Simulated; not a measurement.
# Bi6In10Sn, r2SCAN: a self-consistent calculation at fixed positions

Program: an electronic-structure code (development build), plane waves with its own PAW datasets. The cell is a crystal's, with a point defect. It was generated, and needn't be a real material.

## Input

Lengths are in Å, energies in eV and positions fractional. Keys for the starting density, mixing and convergence are left out.

```yaml
crystal:
  lattice:
    - [-0.051548, 8.608118, -0.030553]
    - [8.445144, -0.051548, 0.014283]
    - [4.1862, 4.300955, -6.310424]
  atoms:
    - { symbol: Bi, position: [0.83252, 0.355728, 0.025918] }
    - { symbol: Bi, position: [0.351658, 0.149194, 0.00241] }
    - { symbol: Bi, position: [0.165634, 0.679502, 0.979691] }
    - { symbol: Bi, position: [0.630842, 0.846845, 0.02875] }
    - { symbol: In, position: [0.812002, 0.301776, 0.688409] }
    - { symbol: In, position: [0.288056, 0.478409, 0.700214] }
    - { symbol: In, position: [0.528749, 0.006191, 0.656246] }
    - { symbol: In, position: [0.985575, 0.798326, 0.691034] }
    - { symbol: In, position: [0.64677, 0.461565, 0.371117] }
    - { symbol: In, position: [0.185293, 0.691368, 0.352939] }
    - { symbol: In, position: [0.990911, 0.191095, 0.33405] }
    - { symbol: In, position: [0.485667, 0.998344, 0.309366] }
    - { symbol: In, position: [0.953068, 0.006717, 0.0185] }
    - { symbol: In, position: [0.499579, 0.498555, 0.982502] }
    - { symbol: Bi, position: [0.241677, 0.282116, 0.455387] }
    - { symbol: Bi, position: [0.739938, 0.754808, 0.513728] }
    - { symbol: Sn, position: [0.041736, 0.899694, 0.338784] }
kpoints:
  mp_grid: { grid: [3, 3, 3], shift: [0.0, 0.5, 0.5] }
magnetization:
  spin_polarized: false
scf:
  occupations: { method: fermi_dirac }
  lower_state_search: "off"
hamiltonian:
  pseudopotentials: { kind: paw }
  xc: r2scan
basis:
  ecutwfc: 500
```

## Result

- Free energy: -136611.7383 eV per cell, -8035.9846 eV per atom (its zero depends on the PAW datasets)
- Energy extrapolated to zero smearing: -136611.6150 eV per cell
- Valence electrons: 234
- k-points at the start of the run: 14
- Spin: not polarised

Electrons near each atom are the smooth valence density's integral over a sphere (radii in Å: Bi 1.40, In 1.40, Sn 1.40). The spheres may overlap, only waves up to 11 Å⁻¹ are summed, and the values aren't ionic charges.

| Atom | Electrons |
|---|---|
| Bi 1 | 12.88 |
| Bi 2 | 13.05 |
| Bi 3 | 12.81 |
| Bi 4 | 12.89 |
| In 5 | 11.36 |
| In 6 | 11.37 |
| In 7 | 11.37 |
| In 8 | 11.53 |
| In 9 | 11.35 |
| In 10 | 11.86 |
| In 11 | 11.57 |
| In 12 | 11.41 |
| In 13 | 11.42 |
| In 14 | 11.42 |
| Bi 15 | 12.84 |
| Bi 16 | 13.33 |
| Sn 17 | 13.61 |

Long-wave Fourier components of the smooth valence density, as its integral over the cell times exp(-iG·r), in electrons:

| h k l | d, Å | Re | Im |
|---|---|---|---|
| 1 0 1 | 7.132 | -14.8 | -5.10 |
| 1 0 0 | 7.085 | 7.14 | 0.04 |
| 0 1 0 | 7.026 | 9.53 | 4.13 |
| 0 1 1 | 7.005 | -1.24 | -17.4 |
| 0 0 1 | 6.302 | -0.83 | -12.0 |
| 1 -1 0 | 6.065 | 7.02 | -2.59 |
| 1 1 1 | 5.992 | -3.72 | -12.6 |
| 1 -1 1 | 4.386 | -15.1 | -3.46 |
| 1 -1 -1 | 4.354 | -3.61 | 9.25 |
| 1 1 2 | 4.348 | -9.50 | 14.1 |
| 1 1 0 | 4.337 | 6.05 | 10.8 |
| 2 0 1 | 4.304 | -8.72 | 3.72 |
| 0 2 1 | 4.222 | 11.4 | -10.9 |
| 1 0 2 | 3.786 | 10.6 | 13.8 |

This state isn't known to be the ground state.
